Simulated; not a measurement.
# SrTiO3, PBE: a self-consistent calculation at fixed positions

Program: an electronic-structure code (development build), plane waves with its own PAW datasets. The cell is strained, with displaced atoms. It was generated, and needn't be a real material.

## Input

Lengths are in Å, energies in eV and positions fractional. Keys for the starting density, mixing and convergence are left out.

```yaml
crystal:
  lattice:
    - [3.806182, -0.045703, -0.007002]
    - [-0.045703, 3.814407, 0.017751]
    - [-0.007002, 0.017751, 3.780668]
  atoms:
    - { symbol: Sr, position: [0.472107, 0.486044, 0.519489] }
    - { symbol: Ti, position: [0.964177, 0.99279, 0.014732] }
    - { symbol: O, position: [0.507903, 0.966671, 0.976981] }
    - { symbol: O, position: [0.968481, 0.540935, 0.014904] }
    - { symbol: O, position: [0.973859, 0.974871, 0.479524] }
kpoints:
  mp_grid: { grid: [5, 5, 5], shift: [0.0, 0.0, 0.5] }
magnetization:
  spin_polarized: false
scf:
  occupations: { method: fermi_dirac }
  lower_state_search: "off"
hamiltonian:
  pseudopotentials: { kind: paw }
  xc: pbe
basis:
  ecutwfc: 420
```

## Result

- Free energy: -7753.1402 eV per cell, -1550.6280 eV per atom (its zero depends on the PAW datasets)
- Energy extrapolated to zero smearing: -7753.1402 eV per cell
- Valence electrons: 40
- k-points at the start of the run: 63
- Spin: not polarised

Electrons near each atom are the smooth valence density's integral over a sphere (radii in Å: Sr 1.40, Ti 1.40, O 0.95). The spheres may overlap, only waves up to 11 Å⁻¹ are summed, and the values aren't ionic charges.

| Atom | Electrons |
|---|---|
| Sr 1 | 8.14 |
| Ti 2 | 13.22 |
| O 3 | 5.84 |
| O 4 | 5.85 |
| O 5 | 5.84 |

Long-wave Fourier components of the smooth valence density, as its integral over the cell times exp(-iG·r), in electrons:

| h k l | d, Å | Re | Im |
|---|---|---|---|
| 0 1 0 | 3.813 | 7.64 | 3.06 |
| 1 0 0 | 3.805 | 7.33 | 2.97 |
| 0 0 1 | 3.780 | 7.57 | -0.46 |
| 1 -1 0 | 2.727 | 6.98 | 0.80 |
| 0 1 1 | 2.697 | 6.60 | 1.27 |
| 1 0 -1 | 2.687 | 5.82 | 5.17 |
| 1 0 1 | 2.677 | 6.50 | -0.09 |
| 0 1 -1 | 2.672 | 6.28 | 2.61 |
| 1 1 0 | 2.662 | 5.82 | 3.73 |
| 1 -1 -1 | 2.221 | -7.32 | 0.86 |
| 1 -1 1 | 2.202 | -7.62 | -0.75 |
| 1 1 1 | 2.181 | -7.28 | -1.43 |
| 1 1 -1 | 2.172 | -7.77 | 0.07 |
| 0 2 0 | 1.907 | 14.3 | 1.37 |

This state isn't known to be the ground state.
